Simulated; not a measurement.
# NaAg2Se2, r2SCAN: a self-consistent calculation at fixed positions

Program: an electronic-structure code (development build), plane waves with its own PAW datasets. The cell is a known structure type with other elements put in, at an estimated volume. It was generated, and needn't be a real material.

## Input

Lengths are in Å, energies in eV and positions fractional. Keys for the starting density, mixing and convergence are left out.

```yaml
crystal:
  lattice:
    - [0.0, 3.961892, 0.0]
    - [3.961892, 0.0, 0.0]
    - [1.980946, 1.980946, -6.797053]
  atoms:
    - { symbol: Na, position: [0.0, 0.0, 0.0] }
    - { symbol: Ag, position: [0.75, 0.25, 0.5] }
    - { symbol: Ag, position: [0.25, 0.75, 0.5] }
    - { symbol: Se, position: [0.35429, 0.35429, 0.29142] }
    - { symbol: Se, position: [0.64571, 0.64571, 0.70858] }
kpoints:
  mp_grid: { grid: [5, 5, 3], shift: [0.0, 0.0, 0.0] }
magnetization:
  spin_polarized: false
scf:
  occupations: { method: fermi_dirac }
  lower_state_search: "off"
hamiltonian:
  pseudopotentials: { kind: paw }
  xc: r2scan
basis:
  ecutwfc: 500
```

## Result

- Free energy: -27653.0385 eV per cell, -5530.6077 eV per atom (its zero depends on the PAW datasets)
- Energy extrapolated to zero smearing: -27653.0103 eV per cell
- Valence electrons: 79
- k-points at the start of the run: 24
- Spin: not polarised

Electrons near each atom are the smooth valence density's integral over a sphere (radii in Å: Na 1.40, Ag 1.40, Se 1.40). The spheres may overlap, only waves up to 11 Å⁻¹ are summed, and the values aren't ionic charges.

| Atom | Electrons |
|---|---|
| Na 1 | 8.10 |
| Ag 2 | 18.54 |
| Ag 3 | 18.54 |
| Se 4 | 15.35 |
| Se 5 | 15.35 |

Long-wave Fourier components of the smooth valence density, as its integral over the cell times exp(-iG·r), in electrons:

| h k l | d, Å | Re | Im |
|---|---|---|---|
| 0 0 1 | 6.797 | -34.1 | 0.00 |
| 0 1 0 | 3.804 | -8.04 | 0.00 |
| 1 0 0 | 3.804 | -8.04 | 0.00 |
| 0 1 1 | 3.804 | -8.04 | 0.00 |
| 1 0 1 | 3.804 | -8.04 | 0.00 |
| 0 0 2 | 3.398 | 13.9 | 0.00 |
| 0 1 2 | 2.983 | 26.6 | 0.00 |
| 0 1 -1 | 2.983 | 26.6 | 0.00 |
| 1 0 2 | 2.983 | 26.6 | 0.00 |
| 1 0 -1 | 2.983 | 26.6 | 0.00 |
| 1 1 1 | 2.801 | 3.29 | 0.00 |
| 1 -1 0 | 2.801 | 3.28 | 0.00 |
| 1 1 0 | 2.590 | 23.6 | 0.00 |
| 1 1 2 | 2.590 | 23.6 | 0.00 |

This state isn't known to be the ground state.
